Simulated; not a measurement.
# Mg2Na2Sb2, r2SCAN: a self-consistent calculation at fixed positions

Program: an electronic-structure code (development build), plane waves with its own PAW datasets. The cell matches entry 9008323 of the Crystallography Open Database, at 1.041 times its volume per atom.

## Input

Lengths are in Å, energies in eV and positions fractional. Keys for the starting density, mixing and convergence are left out.

```yaml
crystal:
  lattice:
    - [4.715842, 0.0, 0.0]
    - [0.0, 4.715842, 0.0]
    - [0.0, 0.0, 7.743184]
  atoms:
    - { symbol: Mg, position: [0.0, 0.0, 0.0] }
    - { symbol: Mg, position: [0.5, 0.5, 0.0] }
    - { symbol: Na, position: [0.5, 0.0, 0.63839] }
    - { symbol: Na, position: [0.0, 0.5, 0.36161] }
    - { symbol: Sb, position: [0.5, 0.0, 0.22429] }
    - { symbol: Sb, position: [0.0, 0.5, 0.77571] }
kpoints:
  mp_grid: { grid: [4, 4, 3], shift: [0.5, 0.5, 0.0] }
magnetization:
  spin_polarized: false
scf:
  occupations: { method: cold, width: 0.0745 }
  lower_state_search: "off"
hamiltonian:
  pseudopotentials: { kind: paw }
  xc: r2scan
basis:
  ecutwfc: 500
```

## Result

- Free energy: -19832.2787 eV per cell, -3305.3798 eV per atom (its zero depends on the PAW datasets)
- Energy extrapolated to zero smearing: -19832.2787 eV per cell
- Valence electrons: 68
- k-points at the start of the run: 6
- Spin: not polarised

Electrons near each atom are the smooth valence density's integral over a sphere (radii in Å: Mg 1.40, Na 1.40, Sb 1.40). The spheres may overlap, only waves up to 11 Å⁻¹ are summed, and the values aren't ionic charges.

| Atom | Electrons |
|---|---|
| Mg 1 | 8.84 |
| Mg 2 | 8.84 |
| Na 3 | 8.18 |
| Na 4 | 8.18 |
| Sb 5 | 13.21 |
| Sb 6 | 13.21 |

Long-wave Fourier components of the smooth valence density, as its integral over the cell times exp(-iG·r), in electrons:

| h k l | d, Å | Re | Im |
|---|---|---|---|
| 0 0 1 | 7.743 | 12.1 | 0.00 |
| 0 1 1 | 4.028 | 0.00 | -10.6 |
| 0 1 -1 | 4.028 | 0.00 | 10.6 |
| 1 0 1 | 4.028 | 0.00 | 10.6 |
| 1 0 -1 | 4.028 | 0.00 | -10.6 |
| 0 0 2 | 3.872 | -7.25 | 0.00 |
| 1 1 0 | 3.335 | -18.4 | 0.00 |
| 1 -1 0 | 3.335 | -18.4 | 0.00 |
| 1 1 1 | 3.063 | 20.0 | 0.00 |
| 1 1 -1 | 3.063 | 20.0 | 0.00 |
| 1 -1 1 | 3.063 | 20.0 | 0.00 |
| 1 -1 -1 | 3.063 | 20.0 | 0.00 |
| 0 1 2 | 2.992 | 0.00 | -18.8 |
| 0 1 -2 | 2.992 | 0.00 | 18.8 |

This state isn't known to be the ground state.
